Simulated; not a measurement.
# La2O2Se, a composed functional: a self-consistent calculation at fixed positions

Program: an electronic-structure code (development build), plane waves with its own PAW datasets. The cell is strained, with displaced atoms. It was generated, and needn't be a real material.

## Input

Lengths are in Å, energies in eV and positions fractional. Keys for the starting density, mixing and convergence are left out.

```yaml
crystal:
  lattice:
    - [1.926548, 3.491889, -0.026533]
    - [-2.002817, 3.535923, 0.055494]
    - [-0.143578, 0.029268, 7.240952]
  atoms:
    - { symbol: La, position: [0.222672, 0.309327, 0.290682] }
    - { symbol: La, position: [0.633506, 0.702059, 0.714506] }
    - { symbol: O, position: [0.332123, 0.350888, 0.592852] }
    - { symbol: O, position: [0.650805, 0.719461, 0.412848] }
    - { symbol: Se, position: [0.004796, 0.980739, 0.976224] }
kpoints:
  mp_grid: { grid: [5, 5, 3], shift: [0.5, 0.5, 0.0] }
magnetization:
  spin_polarized: false
scf:
  occupations: { method: fermi_dirac }
  lower_state_search: "off"
hamiltonian:
  pseudopotentials: { kind: paw }
  xc:
    exchange: { pbe: { weight: 1.0, kappa: 1.133, mu: 0.172 } }
    correlation: pbe
basis:
  ecutwfc: 420
```

## Result

- Free energy: -18994.6533 eV per cell, -3798.9307 eV per atom (its zero depends on the PAW datasets)
- Energy extrapolated to zero smearing: -18994.6533 eV per cell
- Valence electrons: 50
- k-points at the start of the run: 38
- Spin: not polarised

Electrons near each atom are the smooth valence density's integral over a sphere (radii in Å: La 1.40, O 0.95, Se 1.40). The spheres may overlap, only waves up to 11 Å⁻¹ are summed, and the values aren't ionic charges.

| Atom | Electrons |
|---|---|
| La 1 | 8.42 |
| La 2 | 8.37 |
| O 3 | 5.68 |
| O 4 | 5.77 |
| Se 5 | 15.17 |

Long-wave Fourier components of the smooth valence density, as the integral over the cell of the density times exp(-iG·r), in electrons:

| h k l | d, Å | Re | Im |
|---|---|---|---|
| 0 0 1 | 7.236 | 0.77 | 2.52 |
| 0 0 2 | 3.618 | 6.58 | 3.73 |
| 1 1 0 | 3.513 | -1.26 | -1.35 |
| 0 1 0 | 3.460 | 4.58 | 2.46 |
| 1 0 0 | 3.396 | 4.00 | -1.86 |
| 0 1 1 | 3.170 | 11.2 | 1.55 |
| 1 1 1 | 3.170 | 17.5 | 5.29 |
| 1 1 -1 | 3.151 | 16.9 | -3.38 |
| 1 0 -1 | 3.112 | 18.8 | 1.89 |
| 0 1 -1 | 3.075 | 18.2 | -0.21 |
| 1 0 1 | 3.038 | 12.8 | -1.45 |
| 0 1 2 | 2.551 | 5.34 | 5.67 |
| 1 1 2 | 2.530 | 15.5 | 3.80 |
| 1 0 -2 | 2.516 | 12.3 | -3.23 |

This state isn't known to be the ground state.
